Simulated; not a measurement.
# NFCa3, PBE: a self-consistent calculation at fixed positions

Program: an electronic-structure code (development build), plane waves with its own PAW datasets. The cell is a known structure type with other elements put in, at an estimated volume. It was generated, and needn't be a real material.

## Input

Lengths are in Å, energies in eV and positions fractional. Keys for the starting density, mixing and convergence are left out.

```yaml
crystal:
  lattice:
    - [4.736633, 0.0, 0.0]
    - [0.0, 4.736633, 0.0]
    - [0.0, 0.0, 4.736633]
  atoms:
    - { symbol: "N", position: [0.5, 0.5, 0.5] }
    - { symbol: F, position: [0.0, 0.0, 0.0] }
    - { symbol: Ca, position: [0.0, 0.5, 0.5] }
    - { symbol: Ca, position: [0.5, 0.0, 0.5] }
    - { symbol: Ca, position: [0.5, 0.5, 0.0] }
kpoints:
  mp_grid: { grid: [4, 4, 4], shift: [0.5, 0.5, 0.5] }
magnetization:
  spin_polarized: false
scf:
  occupations: { method: fermi_dirac }
  lower_state_search: "off"
hamiltonian:
  pseudopotentials: { kind: paw }
  xc: pbe
basis:
  ecutwfc: 420
```

## Result

- Free energy: -6645.1757 eV per cell, -1329.0351 eV per atom (its zero depends on the PAW datasets)
- Energy extrapolated to zero smearing: -6645.1215 eV per cell
- Valence electrons: 42
- k-points at the start of the run: 4
- Spin: not polarised

Electrons near each atom are the smooth valence density's integral over a sphere (radii in Å: N 1.02, F 0.96, Ca 1.40). The spheres may overlap, only waves up to 11 Å⁻¹ are summed, and the values aren't ionic charges.

| Atom | Electrons |
|---|---|
| N 1 | 4.83 |
| F 2 | 6.56 |
| Ca 3 | 8.57 |
| Ca 4 | 8.57 |
| Ca 5 | 8.57 |

Long-wave Fourier components of the smooth valence density, as its integral over the cell times exp(-iG·r), in electrons:

| h k l | d, Å | Re | Im |
|---|---|---|---|
| 0 0 1 | 4.737 | -5.61 | 0.00 |
| 0 1 0 | 4.737 | -5.61 | 0.00 |
| 1 0 0 | 4.737 | -5.61 | 0.00 |
| 0 1 1 | 3.349 | 3.69 | 0.00 |
| 0 1 -1 | 3.349 | 3.69 | 0.00 |
| 1 0 1 | 3.349 | 3.69 | 0.00 |
| 1 0 -1 | 3.349 | 3.69 | 0.00 |
| 1 1 0 | 3.349 | 3.69 | 0.00 |
| 1 -1 0 | 3.349 | 3.69 | 0.00 |
| 1 1 1 | 2.735 | 17.5 | 0.00 |
| 1 1 -1 | 2.735 | 17.5 | 0.00 |
| 1 -1 1 | 2.735 | 17.5 | 0.00 |
| 1 -1 -1 | 2.735 | 17.5 | 0.00 |
| 0 0 2 | 2.368 | 20.9 | 0.00 |

This state isn't known to be the ground state.
